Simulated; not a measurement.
# Co2HTi, PBE: a self-consistent calculation at fixed positions

Program: an electronic-structure code (development build), plane waves with its own PAW datasets. The cell is a known structure type with other elements put in, then strained and with its atoms displaced. It was generated, and needn't be a real material.

## Input

Lengths are in Å, energies in eV and positions fractional. Keys for the starting density, mixing and convergence are left out.

```yaml
crystal:
  lattice:
    - [0.006878, 2.632505, 2.679004]
    - [2.668105, 0.018311, 2.667571]
    - [2.695892, 2.648859, -0.009477]
  atoms:
    - { symbol: Co, position: [0.236928, 0.242782, 0.251885] }
    - { symbol: Co, position: [0.729118, 0.728879, 0.753309] }
    - { symbol: H, position: [0.000487, 0.037696, 0.983398] }
    - { symbol: Ti, position: [0.487776, 0.52366, 0.467241] }
kpoints:
  mp_grid: { grid: [6, 6, 6], shift: [0.0, 0.0, 0.0] }
magnetization:
  spin_polarized: false
scf:
  occupations: { method: fermi_dirac }
  lower_state_search: "off"
hamiltonian:
  pseudopotentials: { kind: paw }
  xc: pbe
basis:
  ecutwfc: 420
```

## Result

- Free energy: -12766.2990 eV per cell, -3191.5748 eV per atom (its zero depends on the PAW datasets)
- Energy extrapolated to zero smearing: -12766.2618 eV per cell
- Valence electrons: 47
- k-points at the start of the run: 112
- Spin: not polarised

Electrons near each atom are the smooth valence density's integral over a sphere (radii in Å: Co 1.39, H 0.66, Ti 1.40). The spheres may overlap, only waves up to 11 Å⁻¹ are summed, and the values aren't ionic charges.

| Atom | Electrons |
|---|---|
| Co 1 | 17.30 |
| Co 2 | 17.30 |
| H 3 | 0.51 |
| Ti 4 | 11.89 |

Long-wave Fourier components of the smooth valence density, as its integral over the cell times exp(-iG·r), in electrons:

| h k l | d, Å | Re | Im |
|---|---|---|---|
| 0 0 1 | 3.095 | -6.65 | -1.48 |
| 1 1 1 | 3.080 | -5.22 | -0.79 |
| 1 0 0 | 3.069 | -7.49 | -0.64 |
| 0 1 0 | 3.052 | -7.90 | 0.87 |
| 0 1 1 | 2.678 | -16.5 | -1.42 |
| 1 1 0 | 2.678 | -16.0 | -5.24 |
| 1 0 1 | 2.631 | -16.5 | -0.21 |
| 1 0 -1 | 1.901 | 22.9 | 1.64 |
| 1 1 2 | 1.889 | 22.4 | 4.42 |
| 1 2 1 | 1.886 | 22.1 | 4.62 |
| 2 1 1 | 1.878 | 21.9 | 5.97 |
| 0 1 -1 | 1.876 | 22.4 | 0.27 |
| 1 -1 0 | 1.865 | 22.6 | 1.36 |
| 0 1 2 | 1.622 | -2.58 | -0.84 |

This state isn't known to be the ground state.
